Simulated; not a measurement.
# Zr2Ba2Ge2, a composed functional: a self-consistent calculation at fixed positions

Program: an electronic-structure code (development build), plane waves with its own PAW datasets. The cell is a known structure type with other elements put in, then strained and with its atoms displaced. It was generated, and needn't be a real material.

## Input

Lengths are in Å, energies in eV and positions fractional. Keys for the starting density, mixing and convergence are left out.

```yaml
crystal:
  lattice:
    - [4.769734, 0.011576, 0.128122]
    - [0.011576, 4.746253, 0.060604]
    - [0.218691, 0.103445, 8.200772]
  atoms:
    - { symbol: Zr, position: [0.996271, 0.055703, 0.002675] }
    - { symbol: Zr, position: [0.469532, 0.547689, 0.019752] }
    - { symbol: Ba, position: [0.512369, 0.038349, 0.715744] }
    - { symbol: Ba, position: [0.962646, 0.533674, 0.398361] }
    - { symbol: Ge, position: [0.541356, 0.027026, 0.237635] }
    - { symbol: Ge, position: [0.100102, 0.423972, 0.814308] }
kpoints:
  mp_grid: { grid: [4, 4, 3], shift: [0.5, 0.0, 0.0] }
magnetization:
  spin_polarized: false
scf:
  occupations: { method: fermi_dirac }
  lower_state_search: "off"
hamiltonian:
  pseudopotentials: { kind: paw }
  xc: { exchange: b88, correlation: pbe }
basis:
  ecutwfc: 420
```

## Result

- Free energy: -28953.4716 eV per cell, -4825.5786 eV per atom (its zero depends on the PAW datasets)
- Energy extrapolated to zero smearing: -28953.3583 eV per cell
- Valence electrons: 72
- k-points at the start of the run: 24
- Spin: not polarised

Electrons near each atom are the smooth valence density's integral over a sphere (radii in Å: Zr 1.40, Ba 1.40, Ge 1.40). The spheres may overlap, only waves up to 11 Å⁻¹ are summed, and the values aren't ionic charges.

| Atom | Electrons |
|---|---|
| Zr 1 | 10.11 |
| Zr 2 | 9.99 |
| Ba 3 | 7.50 |
| Ba 4 | 7.36 |
| Ge 5 | 12.86 |
| Ge 6 | 13.32 |

Long-wave Fourier components of the smooth valence density, as its integral over the cell times exp(-iG·r), in electrons:

| h k l | d, Å | Re | Im |
|---|---|---|---|
| 0 0 1 | 8.190 | 19.2 | 0.67 |
| 1 0 0 | 4.765 | -1.90 | -3.59 |
| 0 1 0 | 4.745 | 1.03 | -8.18 |
| 1 0 1 | 4.217 | 9.27 | 6.95 |
| 0 1 1 | 4.151 | 5.05 | -14.6 |
| 0 0 2 | 4.095 | -6.88 | 7.16 |
| 0 1 -1 | 4.062 | -5.17 | 8.15 |
| 1 0 -1 | 4.026 | -9.14 | -16.6 |
| 1 1 0 | 3.369 | -14.9 | 4.23 |
| 1 -1 0 | 3.356 | -10.7 | 13.4 |
| 1 0 2 | 3.191 | 12.5 | 14.2 |
| 1 1 1 | 3.178 | 12.8 | -4.15 |
| 0 1 2 | 3.139 | -5.40 | -6.13 |
| 1 -1 1 | 3.127 | 4.78 | 13.6 |

This state isn't known to be the ground state.
